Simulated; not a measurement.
# Ni2C2O6, a composed functional: a self-consistent calculation at fixed positions

Program: an electronic-structure code (development build), plane waves with its own PAW datasets. The cell is a known structure type with other elements put in, at an estimated volume. It was generated, and needn't be a real material.

## Input

Lengths are in Å, energies in eV and positions fractional. Keys for the starting density, mixing and convergence are left out.

```yaml
crystal:
  lattice:
    - [4.68919, 0.0, 0.0]
    - [-2.344595, 4.060965, 0.0]
    - [-2.344595, 1.353655, 5.019279]
  atoms:
    - { symbol: Ni, position: [0.0, 0.0, 0.0] }
    - { symbol: Ni, position: [0.5, 0.5, 0.5] }
    - { symbol: C, position: [0.25, 0.75, 0.75] }
    - { symbol: C, position: [0.75, 0.25, 0.25] }
    - { symbol: O, position: [0.5261, 0.75, 0.75] }
    - { symbol: O, position: [0.25, 0.0261, 0.75] }
    - { symbol: O, position: [0.9739, 0.4739, 0.75] }
    - { symbol: O, position: [0.4739, 0.25, 0.25] }
    - { symbol: O, position: [0.75, 0.9739, 0.25] }
    - { symbol: O, position: [0.0261, 0.5261, 0.25] }
kpoints:
  mp_grid: { grid: [5, 5, 4], shift: [0.0, 0.0, 0.5] }
magnetization:
  spin_polarized: false
scf:
  occupations: { method: fermi_dirac, width: 0.0154 }
  lower_state_search: "off"
hamiltonian:
  pseudopotentials: { kind: paw }
  xc: { exchange: rpbe, correlation: none }
basis:
  ecutwfc: 420
```

## Result

- Free energy: -15474.9220 eV per cell, -1547.4922 eV per atom (its zero depends on the PAW datasets)
- Energy extrapolated to zero smearing: -15474.9180 eV per cell
- Valence electrons: 80
- k-points at the start of the run: 30
- Spin: not polarised

Electrons near each atom are the smooth valence density's integral over a sphere (radii in Å: Ni 1.38, C 1.06, O 0.95). The spheres may overlap, only waves up to 11 Å⁻¹ are summed, and the values aren't ionic charges.

| Atom | Electrons |
|---|---|
| Ni 1 | 17.39 |
| Ni 2 | 17.39 |
| C 3 | 5.83 |
| C 4 | 5.83 |
| O 5 | 5.95 |
| O 6 | 5.95 |
| O 7 | 5.95 |
| O 8 | 5.95 |
| O 9 | 5.95 |
| O 10 | 5.95 |

Long-wave Fourier components of the smooth valence density, as its integral over the cell times exp(-iG·r), in electrons:

| h k l | d, Å | Re | Im |
|---|---|---|---|
| 0 1 1 | 3.574 | 17.7 | 0.00 |
| 1 0 -1 | 3.574 | 17.7 | 0.00 |
| 1 -1 0 | 3.574 | 17.7 | 0.00 |
| 0 1 -1 | 2.761 | 35.2 | 0.00 |
| 1 0 1 | 2.761 | 35.2 | 0.00 |
| 1 -1 -2 | 2.761 | 35.2 | 0.00 |
| 0 0 2 | 2.510 | -1.99 | 0.00 |
| 2 -1 -1 | 2.345 | 17.2 | 0.00 |
| 1 1 0 | 2.345 | 17.2 | 0.00 |
| 1 -2 -1 | 2.345 | 17.2 | 0.00 |
| 2 -1 0 | 2.124 | -15.0 | 0.00 |
| 2 -1 -2 | 2.124 | 15.1 | 0.00 |
| 1 1 1 | 2.124 | 15.1 | 0.00 |
| 1 1 -1 | 2.124 | -15.1 | 0.00 |

This state isn't known to be the ground state.
